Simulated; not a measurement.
# BeNi, PBE with spin-orbit coupling: a self-consistent calculation at fixed positions

Program: an electronic-structure code (development build), plane waves with its own PAW datasets. The cell is a known structure type with other elements put in, then strained and with its atoms displaced. It was generated, and needn't be a real material.

## Input

Lengths are in Å, energies in eV and positions fractional. Keys for the starting density, mixing and convergence are left out.

```yaml
crystal:
  lattice:
    - [2.611958, 0.002073, -0.002512]
    - [0.002073, 2.621371, 0.008409]
    - [-0.002512, 0.008409, 2.614002]
  atoms:
    - { symbol: Be, position: [0.998123, 0.981962, 0.995974] }
    - { symbol: Ni, position: [0.484197, 0.482188, 0.499669], spin: 2, spin_axis: [-0.00096, 0.00322, 0.99999] }
kpoints:
  mp_grid: { grid: [7, 7, 7], shift: [0.0, 0.5, 0.0] }
magnetization:
  noncollinear: true
  spin_orbit: true
scf:
  occupations: { method: fermi_dirac }
hamiltonian:
  pseudopotentials: { kind: paw_fr }
  xc: pbe
basis:
  ecutwfc: 420
```

## Result

- Free energy: -5933.7296 eV per cell, -2966.8648 eV per atom (its zero depends on the PAW datasets)
- Energy extrapolated to zero smearing: -5933.7138 eV per cell
- Valence electrons: 20
- k-points at the start of the run: 343
- Spin: spinor wavefunctions, with every site's spin moment under 0.01 μB

Electrons near each atom are the smooth valence density's integral over a sphere (radii in Å: Be 1.31, Ni 1.38). The spheres may overlap, only waves up to 11 Å⁻¹ are summed, and the values aren't ionic charges.

| Atom | Electrons |
|---|---|
| Be 1 | 2.47 |
| Ni 2 | 18.12 |

Long-wave Fourier components of the smooth valence density, as its integral over the cell times exp(-iG·r), in electrons:

| h k l | d, Å | Re | Im |
|---|---|---|---|
| 0 1 0 | 2.621 | -12.2 | -1.37 |
| 0 0 1 | 2.614 | -12.2 | -0.01 |
| 1 0 0 | 2.612 | -12.2 | -1.26 |
| 0 1 1 | 1.857 | 9.70 | 1.11 |
| 1 1 0 | 1.852 | 9.52 | 2.04 |
| 1 0 -1 | 1.849 | 9.68 | 0.94 |
| 1 -1 0 | 1.849 | 9.72 | -0.12 |
| 1 0 1 | 1.846 | 9.66 | 0.98 |
| 0 1 -1 | 1.845 | 9.64 | 1.06 |
| 1 -1 -1 | 1.514 | -7.96 | 0.12 |
| 1 1 1 | 1.513 | -7.78 | -1.68 |
| 1 1 -1 | 1.509 | -7.76 | -1.64 |
| 1 -1 1 | 1.505 | -7.91 | 0.09 |
| 0 2 0 | 1.311 | 6.26 | 1.42 |

This state isn't known to be the ground state.
